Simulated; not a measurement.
# Tm2Ru4In4, PBE: a self-consistent calculation at fixed positions

Program: an electronic-structure code (development build), plane waves with its own PAW datasets. The cell is disordered. It was generated, and needn't be a real material.

## Input

Lengths are in Å, energies in eV and positions fractional. Keys for the starting density, mixing and convergence are left out.

```yaml
crystal:
  lattice:
    - [6.455224, 0.079016, -1.688517]
    - [0.410339, 5.93903, -0.444619]
    - [0.665329, 0.256864, 5.880754]
  atoms:
    - { symbol: Tm, position: [0.997931, 0.032688, 0.976656] }
    - { symbol: Tm, position: [0.426385, 0.707587, 0.593542] }
    - { symbol: Ru, position: [0.826312, 0.441474, 0.699341] }
    - { symbol: Ru, position: [0.898702, 0.804641, 0.460476] }
    - { symbol: Ru, position: [0.297381, 0.655264, 0.114679] }
    - { symbol: Ru, position: [0.08252, 0.383487, 0.343835] }
    - { symbol: In, position: [0.65714, 0.783221, 0.051439] }
    - { symbol: In, position: [0.705733, 0.216466, 0.297338] }
    - { symbol: In, position: [0.225339, 0.360817, 0.793348] }
    - { symbol: In, position: [0.572062, 0.134737, 0.75186] }
kpoints:
  mp_grid: { grid: [3, 3, 3], shift: [0.5, 0.0, 0.0] }
magnetization:
  spin_polarized: false
scf:
  occupations: { method: fermi_dirac }
  lower_state_search: "off"
hamiltonian:
  pseudopotentials: { kind: paw }
  xc: pbe
basis:
  ecutwfc: 420
```

## Result

- Free energy: -71722.7477 eV per cell, -7172.2748 eV per atom (its zero depends on the PAW datasets)
- Energy extrapolated to zero smearing: -71722.2358 eV per cell
- Valence electrons: 162
- k-points at the start of the run: 14
- Spin: not polarised

Electrons near each atom are the smooth valence density's integral over a sphere (radii in Å: Tm 1.40, Ru 1.40, In 1.40). The spheres may overlap, only waves up to 11 Å⁻¹ are summed, and the values aren't ionic charges.

| Atom | Electrons |
|---|---|
| Tm 1 | 20.98 |
| Tm 2 | 20.93 |
| Ru 3 | 15.02 |
| Ru 4 | 14.82 |
| Ru 5 | 14.99 |
| Ru 6 | 14.85 |
| In 7 | 11.65 |
| In 8 | 11.52 |
| In 9 | 11.77 |
| In 10 | 11.71 |

Long-wave Fourier components of the smooth valence density, as its integral over the cell times exp(-iG·r), in electrons:

| h k l | d, Å | Re | Im |
|---|---|---|---|
| 1 0 0 | 6.575 | 10.7 | 5.58 |
| 0 1 0 | 5.941 | -7.16 | 9.17 |
| 0 0 1 | 5.864 | -1.56 | 10.9 |
| 1 0 -1 | 4.718 | 8.62 | 6.77 |
| 1 1 0 | 4.632 | 14.3 | -1.44 |
| 1 -1 0 | 4.214 | -1.46 | 38.2 |
| 0 1 -1 | 4.193 | 15.1 | -4.57 |
| 0 1 1 | 4.154 | 26.9 | -8.47 |
| 1 0 1 | 4.099 | 7.61 | -19.2 |
| 1 1 -1 | 3.839 | 1.76 | 5.53 |
| 1 -1 -1 | 3.566 | 11.1 | 4.65 |
| 1 1 1 | 3.460 | 23.6 | -2.07 |
| 1 -1 1 | 3.294 | 26.4 | 7.39 |
| 2 0 0 | 3.288 | 7.41 | 8.47 |

This state isn't known to be the ground state.
